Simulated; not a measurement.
# N, a composed functional: a self-consistent calculation at fixed positions

Program: an electronic-structure code (development build), plane waves with its own PAW datasets. The system is an isolated atom, molecule or cluster in a periodic box.

## Input

Lengths are in Å, energies in eV and positions fractional. Keys for the starting density, mixing and convergence are left out.

```yaml
crystal:
  lattice:
    - [10.07287, 0.0, 0.0]
    - [0.0, 10.07287, 0.0]
    - [0.0, 0.0, 10.07287]
  atoms:
    - { symbol: "N", position: [0.5, 0.5, 0.5], spin: 3.0 }
kpoints:
  mp_grid: { grid: [1, 1, 1], shift: [0.0, 0.0, 0.0] }
magnetization:
  spin_polarized: true
scf:
  occupations: { method: fermi_dirac }
hamiltonian:
  pseudopotentials: { kind: paw }
  xc:
    exchange: { pbe: { weight: 1.0, kappa: 1.012, mu: 0.2727 } }
    correlation: { pbe: { weight: 1.0, beta: 0.0432 } }
basis:
  ecutwfc: 420
```

## Result

- Free energy: -384.2368 eV per cell, -384.2368 eV per atom (its zero depends on the PAW datasets)
- Energy extrapolated to zero smearing: -384.2368 eV per cell
- Valence electrons: 5
- k-points at the start of the run: 1
- Spin: collinear
- Total spin moment of the cell: about 3.0 μB

Electrons near each atom are the smooth valence density's integral over a sphere (radii in Å: N 1.02). The spheres may overlap, only waves up to 11 Å⁻¹ are summed, and the values aren't ionic charges. The spin moments are the program's own, from other spheres that don't overlap.

| Atom | Electrons | Spin moment, μB |
|---|---|---|
| N 1 | 4.04 | 3.00 |

Long-wave Fourier components of the smooth valence density, as its integral over the cell times exp(-iG·r), in electrons:

| h k l | d, Å | Re | Im |
|---|---|---|---|
| 0 0 1 | 10.073 | -4.78 | 0.00 |
| 0 1 0 | 10.073 | -4.78 | 0.00 |
| 1 0 0 | 10.073 | -4.78 | 0.00 |
| 0 1 1 | 7.123 | 4.58 | 0.00 |
| 0 1 -1 | 7.123 | 4.58 | 0.00 |
| 1 0 1 | 7.123 | 4.58 | 0.00 |
| 1 0 -1 | 7.123 | 4.58 | 0.00 |
| 1 1 0 | 7.123 | 4.58 | 0.00 |
| 1 -1 0 | 7.123 | 4.58 | 0.00 |
| 1 1 1 | 5.816 | -4.38 | 0.00 |
| 1 1 -1 | 5.816 | -4.38 | 0.00 |
| 1 -1 1 | 5.816 | -4.38 | 0.00 |
| 1 -1 -1 | 5.816 | -4.38 | 0.00 |
| 0 0 2 | 5.036 | 4.20 | 0.00 |

This state isn't known to be the ground state.
